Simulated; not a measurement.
# S8Cs2Ge4Cu2, PBE: a self-consistent calculation at fixed positions

Program: an electronic-structure code (development build), plane waves with its own PAW datasets. The cell is a known structure type with other elements put in, then strained and with its atoms displaced. It was generated, and needn't be a real material.

## Input

Lengths are in Å, energies in eV and positions fractional. Keys for the starting density, mixing and convergence are left out.

```yaml
crystal:
  lattice:
    - [3.889638, 0.023171, 0.017723]
    - [1.904392, -6.710102, -0.053361]
    - [-0.063389, -0.127562, -13.806684]
  atoms:
    - { symbol: S, position: [0.260757, 0.488409, 0.646509] }
    - { symbol: S, position: [0.758218, 0.507865, 0.139592] }
    - { symbol: Cs, position: [0.091889, 0.783169, 0.004216] }
    - { symbol: Cs, position: [0.888775, 0.218132, 0.500424] }
    - { symbol: S, position: [0.009356, 0.974847, 0.761246] }
    - { symbol: S, position: [0.009164, 0.016037, 0.269148] }
    - { symbol: S, position: [0.26778, 0.48714, 0.35976] }
    - { symbol: S, position: [0.756282, 0.507705, 0.857424] }
    - { symbol: Ge, position: [0.378592, 0.242368, 0.806923] }
    - { symbol: Ge, position: [0.616736, 0.754121, 0.313965] }
    - { symbol: Ge, position: [0.638067, 0.71515, 0.703194] }
    - { symbol: Ge, position: [0.356177, 0.305222, 0.200044] }
    - { symbol: S, position: [0.399704, 0.167302, 0.988599] }
    - { symbol: S, position: [0.584674, 0.827364, 0.491216] }
    - { symbol: Cu, position: [0.161182, 0.683692, 0.514894] }
    - { symbol: Cu, position: [0.849986, 0.306876, 0.014718] }
kpoints:
  mp_grid: { grid: [5, 3, 2], shift: [0.5, 0.5, 0.0] }
magnetization:
  spin_polarized: false
scf:
  occupations: { method: fermi_dirac }
  lower_state_search: "off"
hamiltonian:
  pseudopotentials: { kind: paw }
  xc: pbe
basis:
  ecutwfc: 420
```

## Result

- Free energy: -48993.6580 eV per cell, -3062.1036 eV per atom (its zero depends on the PAW datasets)
- Energy extrapolated to zero smearing: -48993.5350 eV per cell
- Valence electrons: 160
- k-points at the start of the run: 16
- Spin: not polarised

Electrons near each atom are the smooth valence density's integral over a sphere (radii in Å: S 1.32, Cs 1.40, Ge 1.40, Cu 1.40). The spheres may overlap, only waves up to 11 Å⁻¹ are summed, and the values aren't ionic charges.

| Atom | Electrons |
|---|---|
| S 1 | 5.35 |
| S 2 | 5.40 |
| Cs 3 | 6.74 |
| Cs 4 | 6.75 |
| S 5 | 5.14 |
| S 6 | 5.12 |
| S 7 | 5.27 |
| S 8 | 5.25 |
| Ge 9 | 12.49 |
| Ge 10 | 12.50 |
| Ge 11 | 12.57 |
| Ge 12 | 12.60 |
| S 13 | 5.47 |
| S 14 | 5.47 |
| Cu 15 | 18.90 |
| Cu 16 | 18.94 |

Long-wave Fourier components of the smooth valence density, as its integral over the cell times exp(-iG·r), in electrons:

| h k l | d, Å | Re | Im |
|---|---|---|---|
| 0 0 1 | 13.805 | -0.47 | 0.46 |
| 0 0 2 | 6.902 | 5.64 | -0.69 |
| 0 1 0 | 6.721 | -22.0 | 0.13 |
| 0 1 1 | 6.087 | -2.92 | -42.1 |
| 0 1 -1 | 5.999 | 3.62 | -44.8 |
| 0 1 2 | 4.860 | -6.65 | 8.34 |
| 0 1 -2 | 4.771 | -5.67 | -9.07 |
| 0 0 3 | 4.601 | 0.95 | -2.88 |
| 0 1 3 | 3.830 | 0.28 | 8.14 |
| 0 1 -3 | 3.765 | 4.35 | 9.17 |
| 1 0 0 | 3.748 | -3.53 | -1.36 |
| 1 1 0 | 3.724 | -2.78 | -0.16 |
| 1 0 -1 | 3.630 | 1.77 | 15.9 |
| 1 0 1 | 3.604 | 2.55 | 15.2 |

This state isn't known to be the ground state.
